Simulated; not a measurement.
# Mn2P2Rb2, a composed functional: a self-consistent calculation at fixed positions

Program: an electronic-structure code (development build), plane waves with its own PAW datasets. The cell matches entry 1521903 of the Crystallography Open Database, at 1.020 times its volume per atom.

## Input

Lengths are in Å, energies in eV and positions fractional. Keys for the starting density, mixing and convergence are left out.

```yaml
crystal:
  lattice:
    - [4.29355, 0.0, 0.0]
    - [0.0, 4.29355, 0.0]
    - [0.0, 0.0, 8.006374]
  atoms:
    - { symbol: Mn, position: [0.0, 0.0, 0.0], spin: 4.5 }
    - { symbol: Mn, position: [0.5, 0.5, 0.0], spin: -4.5 }
    - { symbol: P, position: [0.0, 0.5, 0.1764] }
    - { symbol: P, position: [0.5, 0.0, 0.8236] }
    - { symbol: Rb, position: [0.0, 0.5, 0.6414] }
    - { symbol: Rb, position: [0.5, 0.0, 0.3586] }
kpoints:
  mp_grid: { grid: [4, 4, 3], shift: [0, 0, 0] }
magnetization:
  spin_polarized: true
scf:
  occupations: { method: fermi_dirac }
hamiltonian:
  pseudopotentials: { kind: paw }
  xc: { preset: r2scan0, exx: 0.247 }
basis:
  ecutwfc: 500
```

## Result

- Free energy: -15883.1778 eV per cell, -2647.1963 eV per atom (its zero depends on the PAW datasets)
- Energy extrapolated to zero smearing: -15883.1778 eV per cell
- Valence electrons: 58
- k-points at the start of the run: 12
- Spin: collinear
- Total spin moment of the cell: about 0.0 μB

Electrons near each atom are the smooth valence density's integral over a sphere (radii in Å: Mn 1.40, P 1.39, Rb 1.40). The spheres may overlap, only waves up to 11 Å⁻¹ are summed, and the values aren't ionic charges. The spin moments are the program's own, from other spheres that don't overlap.

| Atom | Electrons | Spin moment, μB |
|---|---|---|
| Mn 1 | 14.05 | 4.34 |
| Mn 2 | 14.05 | -4.34 |
| P 3 | 4.62 | 0.00 |
| P 4 | 4.62 | 0.00 |
| Rb 5 | 7.50 | 0.00 |
| Rb 6 | 7.50 | 0.00 |

Long-wave Fourier components of the smooth valence density, as its integral over the cell times exp(-iG·r), in electrons:

| h k l | d, Å | Re | Im |
|---|---|---|---|
| 0 0 1 | 8.006 | 22.3 | 0.00 |
| 0 0 2 | 4.003 | 17.7 | 0.00 |
| 0 1 1 | 3.784 | 0.00 | -3.18 |
| 0 1 -1 | 3.784 | 0.00 | 3.18 |
| 1 0 1 | 3.784 | 0.00 | 3.18 |
| 1 0 -1 | 3.784 | 0.00 | -3.18 |
| 1 1 0 | 3.036 | 8.45 | 0.00 |
| 1 -1 0 | 3.036 | 8.45 | 0.00 |
| 0 1 2 | 2.928 | 0.00 | 10.6 |
| 0 1 -2 | 2.928 | 0.00 | -10.6 |
| 1 0 2 | 2.928 | 0.00 | -10.6 |
| 1 0 -2 | 2.928 | 0.00 | 10.6 |
| 1 1 1 | 2.839 | 23.5 | 0.00 |
| 1 1 -1 | 2.839 | 23.5 | 0.00 |

This state isn't known to be the ground state.
